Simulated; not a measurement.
# Ge4Hf4Pt4, PBE: a self-consistent calculation at fixed positions

Program: an electronic-structure code (development build), plane waves with its own PAW datasets. The cell is a known structure type with other elements put in, then strained and with its atoms displaced. It was generated, and needn't be a real material.

## Input

Lengths are in Å, energies in eV and positions fractional. Keys for the starting density, mixing and convergence are left out.

```yaml
crystal:
  lattice:
    - [6.708725, -0.084812, 0.098376]
    - [-0.050286, 3.961963, -0.085198]
    - [0.112752, -0.16469, 7.442891]
  atoms:
    - { symbol: Ge, position: [0.758424, 0.228603, 0.643446] }
    - { symbol: Ge, position: [0.737664, 0.757921, 0.142081] }
    - { symbol: Ge, position: [0.250227, 0.232035, 0.880536] }
    - { symbol: Ge, position: [0.245184, 0.72642, 0.364992] }
    - { symbol: Hf, position: [0.032482, 0.243453, 0.168612] }
    - { symbol: Hf, position: [0.467416, 0.728429, 0.669191] }
    - { symbol: Hf, position: [0.534845, 0.270606, 0.313086] }
    - { symbol: Hf, position: [0.978456, 0.732276, 0.807826] }
    - { symbol: Pt, position: [0.156469, 0.25023, 0.590268] }
    - { symbol: Pt, position: [0.358293, 0.744031, 0.051657] }
    - { symbol: Pt, position: [0.644423, 0.259128, 0.931804] }
    - { symbol: Pt, position: [0.847311, 0.737038, 0.416694] }
kpoints:
  mp_grid: { grid: [3, 5, 3], shift: [0.5, 0.0, 0.5] }
magnetization:
  spin_polarized: false
scf:
  occupations: { method: fermi_dirac }
  lower_state_search: "off"
hamiltonian:
  pseudopotentials: { kind: paw }
  xc: pbe
basis:
  ecutwfc: 420
```

## Result

- Free energy: -130165.7728 eV per cell, -10847.1477 eV per atom (its zero depends on the PAW datasets)
- Energy extrapolated to zero smearing: -130165.7233 eV per cell
- Valence electrons: 232
- k-points at the start of the run: 23
- Spin: not polarised

Electrons near each atom are the smooth valence density's integral over a sphere (radii in Å: Ge 1.40, Hf 1.40, Pt 1.40). The spheres may overlap, only waves up to 11 Å⁻¹ are summed, and the values aren't ionic charges.

| Atom | Electrons |
|---|---|
| Ge 1 | 13.63 |
| Ge 2 | 13.79 |
| Ge 3 | 13.85 |
| Ge 4 | 13.46 |
| Hf 5 | 24.03 |
| Hf 6 | 23.99 |
| Hf 7 | 24.06 |
| Hf 8 | 24.04 |
| Pt 9 | 17.32 |
| Pt 10 | 17.31 |
| Pt 11 | 17.31 |
| Pt 12 | 17.33 |

Long-wave Fourier components of the smooth valence density, as the integral over the cell of the density times exp(-iG·r), in electrons:

| h k l | d, Å | Re | Im |
|---|---|---|---|
| 0 0 1 | 7.435 | 2.79 | 1.72 |
| 1 0 0 | 6.705 | -1.47 | -1.36 |
| 1 0 1 | 5.053 | 9.47 | 0.88 |
| 1 0 -1 | 4.909 | -0.38 | -4.82 |
| 0 1 0 | 3.958 | -7.52 | -0.14 |
| 0 0 2 | 3.718 | -23.9 | -4.54 |
| 0 1 -1 | 3.558 | 18.2 | -6.13 |
| 1 -1 0 | 3.446 | 3.32 | 1.75 |
| 0 1 1 | 3.433 | -11.9 | -5.27 |
| 1 1 0 | 3.373 | 4.04 | -0.06 |
| 2 0 0 | 3.353 | 13.9 | -3.72 |
| 1 0 2 | 3.292 | -5.95 | -6.52 |
| 1 0 -2 | 3.212 | -5.01 | -3.88 |
| 1 -1 1 | 3.191 | -2.49 | -4.75 |

This state isn't known to be the ground state.
